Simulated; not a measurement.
# O6Ba2B2Ca, PBE: a self-consistent calculation at fixed positions

Program: an electronic-structure code (development build), plane waves with its own PAW datasets. The cell is a slab in vacuum. It was generated, and needn't be a real material.

## Input

Lengths are in Å, energies in eV and positions fractional. Keys for the starting density, mixing and convergence are left out.

```yaml
crystal:
  lattice:
    - [5.240723, 0.0, 0.0]
    - [-2.837553, -6.00789, 0.0]
    - [0.0, 0.0, 20.33832262]
  atoms:
    - { symbol: O, position: [0.802218, 0.754469, 0.44194536] }
    - { symbol: O, position: [0.464031, 0.077491, 0.50718783] }
    - { symbol: Ba, position: [0.02602, 0.176444, 0.52937822] }
    - { symbol: Ba, position: [0.280264, 0.656195, 0.42384242] }
    - { symbol: O, position: [0.519315, 0.576652, 0.53460518] }
    - { symbol: O, position: [0.364893, 0.248577, 0.4141686] }
    - { symbol: O, position: [0.789036, 0.241126, 0.42175028] }
    - { symbol: O, position: [0.947899, 0.577168, 0.54023923] }
    - { symbol: B, position: [0.732154, 0.631011, 0.50072677] }
    - { symbol: B, position: [0.513904, 0.185496, 0.44684697] }
    - { symbol: Ca, position: [0.305797, 0.766938, 0.5858314] }
kpoints:
  mp_grid: { grid: [4, 3, 1], shift: [0.5, 0.0, 0.0] }
magnetization:
  spin_polarized: false
scf:
  occupations: { method: fermi_dirac }
hamiltonian:
  pseudopotentials: { kind: paw }
  xc: pbe
basis:
  ecutwfc: 420
```

## Result

- Free energy: -17441.7180 eV per cell, -1585.6107 eV per atom (its zero depends on the PAW datasets)
- Energy extrapolated to zero smearing: -17441.6668 eV per cell
- Valence electrons: 72
- k-points at the start of the run: 6
- Spin: not polarised

Electrons near each atom are the smooth valence density's integral over a sphere (radii in Å: O 0.95, Ba 1.40, B 1.15, Ca 1.40). The spheres may overlap, only waves up to 11 Å⁻¹ are summed, and the values aren't ionic charges.

| Atom | Electrons |
|---|---|
| O 1 | 5.78 |
| O 2 | 5.83 |
| Ba 3 | 7.38 |
| Ba 4 | 7.37 |
| O 5 | 6.01 |
| O 6 | 5.91 |
| O 7 | 5.72 |
| O 8 | 5.76 |
| B 9 | 5.44 |
| B 10 | 5.92 |
| Ca 11 | 8.77 |

Long-wave Fourier components of the smooth valence density, as the integral over the cell of the density times exp(-iG·r), in electrons:

| h k l | d, Å | Re | Im |
|---|---|---|---|
| 0 0 1 | 20.338 | -65.9 | -3.77 |
| 0 0 2 | 10.169 | 49.8 | 6.03 |
| 0 0 3 | 6.779 | -28.7 | -5.66 |
| 0 1 0 | 6.008 | -5.14 | 3.89 |
| 0 1 1 | 5.762 | -1.09 | -3.30 |
| 0 1 -1 | 5.762 | 10.4 | -3.40 |
| 0 1 2 | 5.173 | 6.14 | 2.29 |
| 0 1 -2 | 5.173 | -12.9 | 1.55 |
| 0 0 4 | 5.085 | 8.44 | 2.52 |
| 1 -1 0 | 4.866 | -6.04 | -1.15 |
| 1 0 0 | 4.739 | -5.88 | -4.10 |
| 1 -1 1 | 4.732 | 3.50 | -0.93 |
| 1 -1 -1 | 4.732 | 6.16 | 3.75 |
| 1 0 1 | 4.615 | 8.03 | 4.21 |

This state isn't known to be the ground state.
